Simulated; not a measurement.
# Mn2Fe, PBE: a self-consistent calculation at fixed positions

Program: an electronic-structure code (development build), plane waves with its own PAW datasets. The cell is a known structure type with other elements put in, at an estimated volume, with no exact symmetry. It was generated, and needn't be a real material.

## Input

Lengths are in Å, energies in eV and positions fractional. Keys for the starting density, mixing and convergence are left out.

```yaml
crystal:
  lattice:
    - [2.66994712, 0.08587033, -0.05456159]
    - [-1.39319607, 2.26832705, 0.03743329]
    - [-0.18433923, -0.0163723, 6.44288316]
  atoms:
    - { symbol: Mn, position: [0.993109313, 0.00500806, 0.991692473], spin: 2.8, spin_axis: [0.0, 0.0, 1.0] }
    - { symbol: Mn, position: [0.330252063, 0.67851276, 0.329501983], spin: 2.8, spin_axis: [0.86603, 0.0, -0.5] }
    - { symbol: Fe, position: [0.68215152, 0.300314902, 0.661943563], spin: 2.49, spin_axis: [-0.86603, 0.0, -0.5] }
kpoints:
  mp_grid: { grid: [8, 8, 3], shift: [0.0, 0.5, 0.0] }
magnetization:
  noncollinear: true
  spin_orbit: false
scf:
  occupations: { method: fermi_dirac, width: 0.1 }
hamiltonian:
  pseudopotentials: { kind: paw }
  xc: pbe
basis:
  ecutwfc: 420
```

## Result

The moments were held by a constraint that the input above leaves out: spin_locking {"lock_directions": true}.

- Free energy: -12277.3463 eV per cell, -4092.4488 eV per atom (its zero depends on the PAW datasets)
- Energy extrapolated to zero smearing: -12277.2716 eV per cell
- Valence electrons: 46
- k-points at the start of the run: 96
- Spin: spinor wavefunctions
- Total spin moment of the cell: about (0.2, 0.0, 0.1) μB

Electrons near each atom are the smooth valence density's integral over a sphere (radii in Å: Mn 1.40, Fe 1.40). The spheres may overlap, only waves up to 11 Å⁻¹ are summed, and the values aren't ionic charges. The spin moments are the program's own, under a smooth weight round each atom that overlaps its neighbours', so an atom can show some of a neighbour's spin and they needn't add up to the total.

| Atom | Electrons | Spin moment (x, y, z), μB |
|---|---|---|
| Mn 1 | 14.58 | 0.01, 0.00, 2.28 |
| Mn 2 | 14.57 | 2.00, 0.00, -1.15 |
| Fe 3 | 15.68 | -1.89, 0.00, -1.09 |

Long-wave Fourier components of the smooth valence density, as its integral over the cell times exp(-iG·r), in electrons:

| h k l | d, Å | Re | Im |
|---|---|---|---|
| 0 0 1 | 6.438 | -0.62 | 1.22 |
| 0 0 2 | 3.219 | -0.41 | -0.38 |
| 1 0 0 | 2.318 | 0.48 | 1.55 |
| 0 1 0 | 2.312 | 1.88 | -1.61 |
| 1 -1 0 | 2.304 | -3.42 | 1.18 |
| 1 0 -1 | 2.210 | 25.5 | -1.27 |
| 1 -1 -1 | 2.200 | 2.88 | 1.80 |
| 0 1 1 | 2.178 | 24.9 | 1.88 |
| 0 1 -1 | 2.174 | -2.49 | -0.35 |
| 1 0 1 | 2.153 | -1.32 | 0.09 |
| 0 0 3 | 2.146 | 24.7 | 2.61 |
| 1 -1 1 | 2.140 | 24.3 | -0.47 |
| 1 0 -2 | 1.919 | -1.30 | -0.39 |
| 1 -1 -2 | 1.914 | 21.7 | -2.73 |
